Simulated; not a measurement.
# Be4Sn4, a composed functional: a self-consistent calculation at fixed positions

Program: an electronic-structure code (development build), plane waves with its own PAW datasets. The cell is a known structure type with other elements put in, at an estimated volume. It was generated, and needn't be a real material.

## Input

Lengths are in Å, energies in eV and positions fractional. Keys for the starting density, mixing and convergence are left out.

```yaml
crystal:
  lattice:
    - [6.176284, 0.0, 0.0]
    - [0.0, 6.176284, 0.0]
    - [0.0, 0.0, 3.211667]
  atoms:
    - { symbol: Be, position: [0.336, 0.664, 0.0] }
    - { symbol: Be, position: [0.836, 0.836, 0.5] }
    - { symbol: Be, position: [0.664, 0.336, 0.0] }
    - { symbol: Be, position: [0.164, 0.164, 0.5] }
    - { symbol: Sn, position: [0.31, 0.31, 0.0] }
    - { symbol: Sn, position: [0.19, 0.81, 0.5] }
    - { symbol: Sn, position: [0.69, 0.69, 0.0] }
    - { symbol: Sn, position: [0.81, 0.19, 0.5] }
kpoints:
  mp_grid: { grid: [3, 3, 6], shift: [0.0, 0.0, 0.0] }
magnetization:
  spin_polarized: false
scf:
  occupations: { method: fermi_dirac }
  lower_state_search: "off"
hamiltonian:
  pseudopotentials: { kind: paw }
  xc: { exchange: r2scan, correlation: pbe }
basis:
  ecutwfc: 500
```

## Result

- Free energy: -24512.7984 eV per cell, -3064.0998 eV per atom (its zero depends on the PAW datasets)
- Energy extrapolated to zero smearing: -24512.7465 eV per cell
- Valence electrons: 64
- k-points at the start of the run: 12
- Spin: not polarised

Electrons near each atom are the smooth valence density's integral over a sphere (radii in Å: Be 1.31, Sn 1.40). The spheres may overlap, only waves up to 11 Å⁻¹ are summed, and the values aren't ionic charges.

| Atom | Electrons |
|---|---|
| Be 1 | 3.05 |
| Be 2 | 3.05 |
| Be 3 | 3.05 |
| Be 4 | 3.05 |
| Sn 5 | 12.79 |
| Sn 6 | 12.79 |
| Sn 7 | 12.79 |
| Sn 8 | 12.79 |

Long-wave Fourier components of the smooth valence density, as its integral over the cell times exp(-iG·r), in electrons:

| h k l | d, Å | Re | Im |
|---|---|---|---|
| 1 1 0 | 4.367 | 6.92 | 0.00 |
| 1 -1 0 | 4.367 | 6.92 | 0.00 |
| 0 2 0 | 3.088 | -25.8 | 0.00 |
| 2 0 0 | 3.088 | -25.8 | 0.00 |
| 0 1 1 | 2.849 | -12.7 | 0.00 |
| 0 1 -1 | 2.849 | -12.7 | 0.00 |
| 1 0 1 | 2.849 | -12.7 | 0.00 |
| 1 0 -1 | 2.849 | -12.7 | 0.00 |
| 1 2 0 | 2.762 | 17.5 | 0.00 |
| 1 -2 0 | 2.762 | -17.5 | 0.00 |
| 2 1 0 | 2.762 | 17.5 | 0.00 |
| 2 -1 0 | 2.762 | -17.5 | 0.00 |
| 1 1 1 | 2.587 | -23.2 | 0.00 |
| 1 1 -1 | 2.587 | -23.2 | 0.00 |

This state isn't known to be the ground state.
